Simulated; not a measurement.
# O6Rb2Na4B, LDA: a self-consistent calculation at fixed positions

Program: an electronic-structure code (development build), plane waves with its own PAW datasets. The cell is a crystal's, with a point defect. It was generated, and needn't be a real material.

## Input

Lengths are in Å, energies in eV and positions fractional. Keys for the starting density, mixing and convergence are left out.

```yaml
crystal:
  lattice:
    - [6.356039, -0.06677, 0.141425]
    - [-0.061838, 5.759496, 0.018044]
    - [0.127958, 0.017627, 5.498075]
  atoms:
    - { symbol: O, position: [0.251884, 0.952806, 0.650762] }
    - { symbol: O, position: [0.245138, 0.541488, 0.65748] }
    - { symbol: O, position: [0.749082, 0.040591, 0.340132] }
    - { symbol: O, position: [0.747499, 0.45341, 0.34674] }
    - { symbol: Rb, position: [0.752724, 0.75173, 0.887217] }
    - { symbol: Rb, position: [0.248994, 0.237536, 0.113694] }
    - { symbol: O, position: [0.246187, 0.74583, 0.024089] }
    - { symbol: O, position: [0.754778, 0.24349, 0.958344] }
    - { symbol: Na, position: [0.484168, 0.745808, 0.362062] }
    - { symbol: Na, position: [0.014362, 0.752357, 0.368221] }
    - { symbol: Na, position: [0.976169, 0.247044, 0.635201] }
    - { symbol: Na, position: [0.514468, 0.250624, 0.622062] }
    - { symbol: B, position: [0.75228, 0.255195, 0.22659] }
kpoints:
  mp_grid: { grid: [3, 3, 4], shift: [0.5, 0.5, 0.5] }
magnetization:
  spin_polarized: false
scf:
  occupations: { method: gaussian, width: 0.0113 }
hamiltonian:
  pseudopotentials: { kind: paw }
  xc: lda
basis:
  ecutwfc: 420
```

## Result

- Free energy: -15690.1519 eV per cell, -1206.9348 eV per atom (its zero depends on the PAW datasets)
- Energy extrapolated to zero smearing: -15690.1515 eV per cell
- Valence electrons: 93
- k-points at the start of the run: 18
- Spin: not polarised

Electrons near each atom are the smooth valence density's integral over a sphere (radii in Å: O 0.95, Rb 1.40, Na 1.40, B 1.15). The spheres may overlap, only waves up to 11 Å⁻¹ are summed, and the values aren't ionic charges.

| Atom | Electrons |
|---|---|
| O 1 | 5.32 |
| O 2 | 5.31 |
| O 3 | 5.80 |
| O 4 | 5.85 |
| Rb 5 | 7.46 |
| Rb 6 | 7.46 |
| O 7 | 5.30 |
| O 8 | 5.70 |
| Na 9 | 8.40 |
| Na 10 | 8.40 |
| Na 11 | 8.46 |
| Na 12 | 8.45 |
| B 13 | 5.27 |

Long-wave Fourier components of the smooth valence density, as its integral over the cell times exp(-iG·r), in electrons:

| h k l | d, Å | Re | Im |
|---|---|---|---|
| 1 0 0 | 6.350 | 0.46 | 2.94 |
| 0 1 0 | 5.758 | 0.68 | -2.19 |
| 0 0 1 | 5.494 | -12.4 | -2.07 |
| 1 -1 0 | 4.312 | -9.48 | -0.08 |
| 1 0 1 | 4.252 | 7.85 | 0.83 |
| 1 1 0 | 4.221 | 10.1 | 0.16 |
| 1 0 -1 | 4.064 | -6.47 | -0.75 |
| 0 1 1 | 3.989 | 10.7 | -0.08 |
| 0 1 -1 | 3.961 | -9.95 | 0.51 |
| 1 -1 1 | 3.435 | 1.95 | 1.36 |
| 1 1 1 | 3.406 | -3.04 | -1.33 |
| 1 -1 -1 | 3.350 | 2.88 | 0.65 |
| 1 1 -1 | 3.291 | -2.53 | 0.56 |
| 2 0 0 | 3.175 | -11.4 | 0.73 |

This state isn't known to be the ground state.
